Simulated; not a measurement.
# Ni2O8Cr4, PBE +U: a self-consistent calculation at fixed positions

Program: an electronic-structure code (development build), plane waves with its own PAW datasets. The cell matches entry 1536758 of the Crystallography Open Database, at 1.018 times its volume per atom.

## Input

Lengths are in Å, energies in eV and positions fractional. Keys for the starting density, mixing and convergence are left out.

```yaml
crystal:
  lattice:
    - [-2.89740169, 2.89740169, 4.27567958]
    - [2.89740169, -2.89740169, 4.27567958]
    - [2.89740169, 2.89740169, -4.27567958]
  atoms:
    - { symbol: Ni, position: [0.0, 0.0, 0.0] }
    - { symbol: Ni, position: [0.75, 0.25, 0.5] }
    - { symbol: O, position: [0.631, 0.392, 0.239] }
    - { symbol: O, position: [0.142, 0.403, 0.261] }
    - { symbol: O, position: [0.153, 0.392, 0.761] }
    - { symbol: O, position: [0.142, 0.881, 0.739] }
    - { symbol: O, position: [0.119, 0.858, 0.261] }
    - { symbol: O, position: [0.608, 0.369, 0.761] }
    - { symbol: O, position: [0.597, 0.858, 0.739] }
    - { symbol: O, position: [0.608, 0.847, 0.239] }
    - { symbol: Cr, position: [0.875, 0.625, 0.25] }
    - { symbol: Cr, position: [0.375, 0.625, 0.25] }
    - { symbol: Cr, position: [0.375, 0.625, 0.75] }
    - { symbol: Cr, position: [0.375, 0.125, 0.75] }
kpoints:
  mp_grid: { grid: [4, 4, 5], shift: [0.0, 0.0, 0.5] }
magnetization:
  spin_polarized: true
scf:
  occupations: { method: gaussian, width: 0.0209 }
hamiltonian:
  pseudopotentials: { kind: paw }
  xc: pbe
  hubbard:
    projectors: atomic
    sites:
      - { species: Cr, l: d, u_eff: 2.96 }
      - { species: Ni, l: d, u_eff: 6.65 }
basis:
  ecutwfc: 420
```

## Result

- Free energy: -29720.3477 eV per cell, -2122.8820 eV per atom (its zero depends on the PAW datasets)
- Energy extrapolated to zero smearing: -29720.3477 eV per cell
- Valence electrons: 140
- k-points at the start of the run: 42 (the crystal's symmetry wasn't imposed)
- Spin: collinear
- Total spin moment of the cell: about 0.0 μB

Electrons near each atom are the smooth valence density's integral over a sphere (radii in Å: Ni 1.38, O 0.95, Cr 1.40). The spheres may overlap, only waves up to 11 Å⁻¹ are summed, and the values aren't ionic charges. The spin moments are the program's own, from other spheres that don't overlap.

| Atom | Electrons | Spin moment, μB |
|---|---|---|
| Ni 1 | 17.78 | -1.67 |
| Ni 2 | 17.78 | 1.67 |
| O 3 | 5.77 | 0.03 |
| O 4 | 5.77 | -0.03 |
| O 5 | 5.77 | 0.02 |
| O 6 | 5.77 | -0.02 |
| O 7 | 5.77 | -0.02 |
| O 8 | 5.77 | 0.03 |
| O 9 | 5.77 | -0.03 |
| O 10 | 5.77 | 0.02 |
| Cr 11 | 14.04 | -2.44 |
| Cr 12 | 14.04 | 2.44 |
| Cr 13 | 14.04 | 2.44 |
| Cr 14 | 14.04 | -2.44 |

Long-wave Fourier components of the smooth valence density, as its integral over the cell times exp(-iG·r), in electrons:

| h k l | d, Å | Re | Im |
|---|---|---|---|
| 0 1 -1 | 4.797 | -3.36 | -3.34 |
| 0 1 0 | 4.797 | -3.34 | 3.36 |
| 1 0 0 | 4.797 | -3.34 | -3.36 |
| 1 0 -1 | 4.797 | -3.36 | 3.34 |
| 0 2 -1 | 2.958 | 27.1 | 0.07 |
| 1 1 -2 | 2.958 | 27.1 | 0.00 |
| 2 0 -1 | 2.958 | 27.1 | -0.07 |
| 1 1 0 | 2.958 | 27.1 | 0.00 |
| 1 -1 1 | 2.897 | 26.5 | -0.06 |
| 1 -1 -1 | 2.897 | 26.5 | -0.06 |
| 1 2 -2 | 2.558 | 21.4 | -21.3 |
| 1 2 -1 | 2.558 | 21.3 | 21.4 |
| 2 1 -2 | 2.558 | 21.4 | 21.3 |
| 2 1 -1 | 2.558 | 21.3 | -21.4 |

This state isn't known to be the ground state.
